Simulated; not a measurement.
# C2O2I2, PBE: a self-consistent calculation at fixed positions

Program: an electronic-structure code (development build), plane waves with its own PAW datasets. The cell is a known structure type with other elements put in, at an estimated volume. It was generated, and needn't be a real material.

## Input

Lengths are in Å, energies in eV and positions fractional. Keys for the starting density, mixing and convergence are left out.

```yaml
crystal:
  lattice:
    - [3.645114, 0.0, 0.0]
    - [0.0, 3.645114, 0.0]
    - [0.0, 0.0, 8.173405]
  atoms:
    - { symbol: C, position: [0.0, 0.5, 0.131] }
    - { symbol: C, position: [0.5, 0.0, 0.869] }
    - { symbol: O, position: [0.0, 0.0, 0.0] }
    - { symbol: O, position: [0.5, 0.5, 0.0] }
    - { symbol: I, position: [0.0, 0.5, 0.672] }
    - { symbol: I, position: [0.5, 0.0, 0.328] }
kpoints:
  mp_grid: { grid: [5, 5, 3], shift: [0.0, 0.0, 0.0] }
magnetization:
  spin_polarized: false
scf:
  occupations: { method: fermi_dirac }
  lower_state_search: "off"
hamiltonian:
  pseudopotentials: { kind: paw }
  xc: pbe
basis:
  ecutwfc: 420
```

## Result

- Free energy: -16645.6656 eV per cell, -2774.2776 eV per atom (its zero depends on the PAW datasets)
- Energy extrapolated to zero smearing: -16645.5758 eV per cell
- Valence electrons: 54
- k-points at the start of the run: 12
- Spin: not polarised

Electrons near each atom are the smooth valence density's integral over a sphere (radii in Å: C 1.06, O 0.95, I 1.40). The spheres may overlap, only waves up to 11 Å⁻¹ are summed, and the values aren't ionic charges.

| Atom | Electrons |
|---|---|
| C 1 | 2.90 |
| C 2 | 2.90 |
| O 3 | 5.30 |
| O 4 | 5.30 |
| I 5 | 14.87 |
| I 6 | 14.87 |

Long-wave Fourier components of the smooth valence density, as its integral over the cell times exp(-iG·r), in electrons:

| h k l | d, Å | Re | Im |
|---|---|---|---|
| 0 0 1 | 8.173 | 1.75 | 0.00 |
| 0 0 2 | 4.087 | -4.24 | 0.00 |
| 0 1 1 | 3.329 | 0.00 | -15.8 |
| 0 1 -1 | 3.329 | 0.00 | 15.8 |
| 1 0 1 | 3.329 | 0.00 | 15.8 |
| 1 0 -1 | 3.329 | 0.00 | -15.8 |
| 0 0 3 | 2.724 | 23.4 | 0.00 |
| 0 1 2 | 2.720 | 0.00 | 18.8 |
| 0 1 -2 | 2.720 | 0.00 | -18.8 |
| 1 0 2 | 2.720 | 0.00 | -18.8 |
| 1 0 -2 | 2.720 | 0.00 | 18.8 |
| 1 1 0 | 2.578 | -13.0 | 0.00 |
| 1 -1 0 | 2.578 | -13.0 | 0.00 |
| 1 1 1 | 2.458 | 13.2 | 0.00 |

This state isn't known to be the ground state.
